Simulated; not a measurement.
# As, a composed functional: a self-consistent calculation at fixed positions

Program: an electronic-structure code (development build), plane waves with its own PAW datasets. The system is an isolated atom, molecule or cluster in a periodic box.

## Input

Lengths are in Å, energies in eV and positions fractional. Keys for the starting density, mixing and convergence are left out.

```yaml
crystal:
  lattice:
    - [10.018745, 0.0, 0.0]
    - [0.0, 8.424572, 0.0]
    - [0.0, 0.0, 8.774071]
  atoms:
    - { symbol: As, position: [0.180911, 0.508587, 0.609899] }
kpoints:
  mp_grid: { grid: [1, 1, 1], shift: [0.0, 0.0, 0.0] }
magnetization:
  spin_polarized: false
scf:
  occupations: { method: fermi_dirac }
  lower_state_search: "off"
hamiltonian:
  pseudopotentials: { kind: paw }
  xc: { exchange: r2scan, correlation: pbesol }
basis:
  ecutwfc: 500
```

## Result

- Free energy: -4865.2208 eV per cell, -4865.2208 eV per atom (its zero depends on the PAW datasets)
- Energy extrapolated to zero smearing: -4865.0129 eV per cell
- Valence electrons: 15
- k-points at the start of the run: 1
- Spin: not polarised

Electrons near each atom are the smooth valence density's integral over a sphere (radii in Å: As 1.40). The spheres may overlap, only waves up to 11 Å⁻¹ are summed, and the values aren't ionic charges.

| Atom | Electrons |
|---|---|
| As 1 | 13.45 |

Long-wave Fourier components of the smooth valence density, as its integral over the cell times exp(-iG·r), in electrons:

| h k l | d, Å | Re | Im |
|---|---|---|---|
| 1 0 0 | 10.019 | 6.02 | -13.0 |
| 0 0 1 | 8.774 | -10.9 | 9.00 |
| 0 1 0 | 8.425 | -14.0 | 0.76 |
| 1 0 1 | 6.601 | 3.43 | 13.1 |
| 1 0 -1 | 6.601 | -12.2 | 5.84 |
| 1 1 0 | 6.448 | -5.00 | 12.5 |
| 1 -1 0 | 6.448 | -6.31 | 11.9 |
| 0 1 1 | 6.077 | 9.78 | -9.01 |
| 0 1 -1 | 6.077 | 10.7 | 7.90 |
| 1 1 1 | 5.196 | -3.90 | -12.2 |
| 1 1 -1 | 5.196 | 11.2 | -6.13 |
| 1 -1 1 | 5.196 | -2.57 | -12.5 |
| 1 -1 -1 | 5.196 | 11.8 | -4.88 |
| 2 0 0 | 5.009 | -8.16 | -9.64 |

This state isn't known to be the ground state.
